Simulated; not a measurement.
# S4CdTi2, r2SCAN: a self-consistent calculation at fixed positions

Program: an electronic-structure code (development build), plane waves with its own PAW datasets. The cell is a known structure type with other elements put in, at an estimated volume. It was generated, and needn't be a real material.

## Input

Lengths are in Å, energies in eV and positions fractional. Keys for the starting density, mixing and convergence are left out.

```yaml
crystal:
  lattice:
    - [0.0, 5.65182278, 0.0]
    - [5.65182278, 0.0, 0.0]
    - [2.82591088, 2.82591088, -5.24144586]
  atoms:
    - { symbol: S, position: [0.37, 0.38, 0.74] }
    - { symbol: S, position: [0.62, 0.11, 0.26] }
    - { symbol: S, position: [0.89, 0.88, 0.74] }
    - { symbol: S, position: [0.12, 0.63, 0.26] }
    - { symbol: Cd, position: [0.5, 0.5, 0.0] }
    - { symbol: Ti, position: [0.75, 0.25, 0.5] }
    - { symbol: Ti, position: [0.0, 0.0, 0.0] }
kpoints:
  mp_grid: { grid: [4, 4, 4], shift: [0.0, 0.0, 0.0] }
magnetization:
  spin_polarized: true
scf:
  occupations: { method: fermi_dirac }
hamiltonian:
  pseudopotentials: { kind: paw }
  xc: r2scan
basis:
  ecutwfc: 500
```

## Result

- Free energy: -16907.8115 eV per cell, -2415.4016 eV per atom (its zero depends on the PAW datasets)
- Energy extrapolated to zero smearing: -16907.7451 eV per cell
- Valence electrons: 68
- k-points at the start of the run: 14
- Spin: collinear
- Total spin moment of the cell: about 2.0 μB

Electrons near each atom are the smooth valence density's integral over a sphere (radii in Å: S 1.32, Cd 1.40, Ti 1.40). The spheres may overlap, only waves up to 11 Å⁻¹ are summed, and the values aren't ionic charges. The spin moments are the program's own, from other spheres that don't overlap.

| Atom | Electrons | Spin moment, μB |
|---|---|---|
| S 1 | 5.44 | -0.04 |
| S 2 | 5.44 | -0.04 |
| S 3 | 5.44 | -0.04 |
| S 4 | 5.44 | -0.04 |
| Cd 5 | 18.88 | 0.01 |
| Ti 6 | 10.87 | 0.81 |
| Ti 7 | 10.89 | 0.81 |

Long-wave Fourier components of the smooth valence density, as its integral over the cell times exp(-iG·r), in electrons:

| h k l | d, Å | Re | Im |
|---|---|---|---|
| 0 0 1 | 5.241 | 16.0 | 0.00 |
| 0 1 0 | 4.975 | -6.94 | -9.13 |
| 0 1 1 | 4.975 | -6.94 | 9.13 |
| 1 0 0 | 4.975 | -6.94 | 9.13 |
| 1 0 1 | 4.975 | -6.94 | -9.13 |
| 1 1 1 | 3.996 | 15.6 | 0.00 |
| 1 -1 0 | 3.996 | 15.6 | 0.00 |
| 1 1 0 | 3.178 | 29.0 | 11.8 |
| 1 1 2 | 3.178 | 29.0 | -11.8 |
| 1 -1 1 | 3.178 | 29.0 | 11.8 |
| 1 -1 -1 | 3.178 | 29.0 | -11.8 |
| 0 1 2 | 2.972 | -6.46 | -7.35 |
| 0 1 -1 | 2.972 | -6.46 | 7.35 |
| 1 0 2 | 2.972 | -6.46 | 7.35 |

This state isn't known to be the ground state.
